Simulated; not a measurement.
# K15F16, r2SCAN: a self-consistent calculation at fixed positions

Program: an electronic-structure code (development build), plane waves with its own PAW datasets. The cell is a crystal's, with a point defect. It was generated, and needn't be a real material.

## Input

Lengths are in Å, energies in eV and positions fractional. Keys for the starting density, mixing and convergence are left out.

```yaml
crystal:
  lattice:
    - [-5.3089672, 5.3089672, 5.3089672]
    - [5.3089672, -5.3089672, 5.3089672]
    - [5.3089672, 5.3089672, -5.3089672]
  atoms:
    - { symbol: K, position: [0.0, 0.25, 0.75] }
    - { symbol: K, position: [0.0, 0.5, 0.5] }
    - { symbol: K, position: [0.0, 0.75, 0.25] }
    - { symbol: K, position: [0.25, 0.0, 0.75] }
    - { symbol: K, position: [0.25, 0.25, 0.5] }
    - { symbol: K, position: [0.25, 0.5, 0.25] }
    - { symbol: K, position: [0.25, 0.75, 0.0] }
    - { symbol: K, position: [0.5, 0.0, 0.5] }
    - { symbol: K, position: [0.5, 0.25, 0.25] }
    - { symbol: K, position: [0.5, 0.5, 0.0] }
    - { symbol: K, position: [0.5, 0.75, 0.75] }
    - { symbol: K, position: [0.75, 0.0, 0.25] }
    - { symbol: K, position: [0.75, 0.25, 0.0] }
    - { symbol: K, position: [0.75, 0.5, 0.75] }
    - { symbol: K, position: [0.75, 0.75, 0.5] }
    - { symbol: F, position: [0.5, 0.5, 0.5] }
    - { symbol: F, position: [0.5, 0.75, 0.25] }
    - { symbol: F, position: [0.5, 0.0, 0.0] }
    - { symbol: F, position: [0.5, 0.25, 0.75] }
    - { symbol: F, position: [0.75, 0.5, 0.25] }
    - { symbol: F, position: [0.75, 0.75, 0.0], spin: 0.1667 }
    - { symbol: F, position: [0.75, 0.0, 0.75], spin: 0.1667 }
    - { symbol: F, position: [0.75, 0.25, 0.5] }
    - { symbol: F, position: [0.0, 0.5, 0.0] }
    - { symbol: F, position: [0.0, 0.75, 0.75], spin: 0.1667 }
    - { symbol: F, position: [0.0, 0.0, 0.5] }
    - { symbol: F, position: [0.0, 0.25, 0.25], spin: 0.1667 }
    - { symbol: F, position: [0.25, 0.5, 0.75] }
    - { symbol: F, position: [0.25, 0.75, 0.5] }
    - { symbol: F, position: [0.25, 0.0, 0.25], spin: 0.1667 }
    - { symbol: F, position: [0.25, 0.25, 0.0], spin: 0.1667 }
kpoints:
  mp_grid: { grid: [3, 3, 3], shift: [0.5, 0.5, 0.5] }
magnetization:
  spin_polarized: true
scf:
  occupations: { method: fermi_dirac }
hamiltonian:
  pseudopotentials: { kind: paw }
  xc: r2scan
basis:
  ecutwfc: 500
```

## Result

- Free energy: -36133.9722 eV per cell, -1165.6120 eV per atom (its zero depends on the PAW datasets)
- Energy extrapolated to zero smearing: -36133.7791 eV per cell
- Valence electrons: 247
- k-points at the start of the run: 4
- Spin: collinear

Electrons near each atom are the smooth valence density's integral over a sphere (radii in Å: K 1.40, F 0.96). The spheres may overlap, only waves up to 11 Å⁻¹ are summed, and the values aren't ionic charges. The spin moments are the program's own, from other spheres that don't overlap.

| Atom | Electrons | Spin moment, μB |
|---|---|---|
| K 1 | 7.87 | 0.00 |
| K 2 | 7.87 | 0.00 |
| K 3 | 7.87 | 0.00 |
| K 4 | 7.87 | 0.00 |
| K 5 | 7.87 | 0.00 |
| K 6 | 7.87 | 0.00 |
| K 7 | 7.87 | 0.00 |
| K 8 | 7.87 | 0.00 |
| K 9 | 7.87 | 0.00 |
| K 10 | 7.87 | 0.00 |
| K 11 | 7.87 | 0.00 |
| K 12 | 7.87 | 0.00 |
| K 13 | 7.87 | 0.00 |
| K 14 | 7.87 | 0.00 |
| K 15 | 7.87 | 0.00 |
| F 16 | 6.71 | 0.00 |
| F 17 | 6.72 | 0.00 |
| F 18 | 6.71 | 0.00 |
| F 19 | 6.72 | 0.00 |
| F 20 | 6.72 | 0.00 |
| F 21 | 6.66 | 0.12 |
| F 22 | 6.66 | 0.12 |
| F 23 | 6.72 | 0.00 |
| F 24 | 6.71 | 0.00 |
| F 25 | 6.66 | 0.12 |
| F 26 | 6.71 | 0.00 |
| F 27 | 6.66 | 0.12 |
| F 28 | 6.72 | 0.00 |
| F 29 | 6.72 | 0.00 |
| F 30 | 6.66 | 0.12 |
| F 31 | 6.66 | 0.12 |

Long-wave Fourier components of the smooth valence density, as its integral over the cell times exp(-iG·r), in electrons:

| h k l | d, Å | Re | Im |
|---|---|---|---|
| 0 0 1 | 7.508 | -7.85 | 0.00 |
| 0 1 0 | 7.508 | -7.85 | 0.00 |
| 0 1 -1 | 7.508 | -7.85 | 0.00 |
| 1 0 0 | 7.508 | -7.85 | 0.00 |
| 1 0 -1 | 7.508 | -7.85 | 0.00 |
| 1 -1 0 | 7.508 | -7.85 | 0.00 |
| 1 1 -1 | 5.309 | -7.14 | 0.00 |
| 1 -1 1 | 5.309 | -7.14 | 0.00 |
| 1 -1 -1 | 5.309 | -7.14 | 0.00 |
| 2 -1 -1 | 4.335 | -6.41 | 0.00 |
| 0 1 1 | 4.335 | -6.41 | 0.00 |
| 0 1 -2 | 4.335 | -6.41 | 0.00 |
| 0 2 -1 | 4.335 | -6.41 | 0.00 |
| 1 0 1 | 4.335 | -6.41 | 0.00 |

This state isn't known to be the ground state.
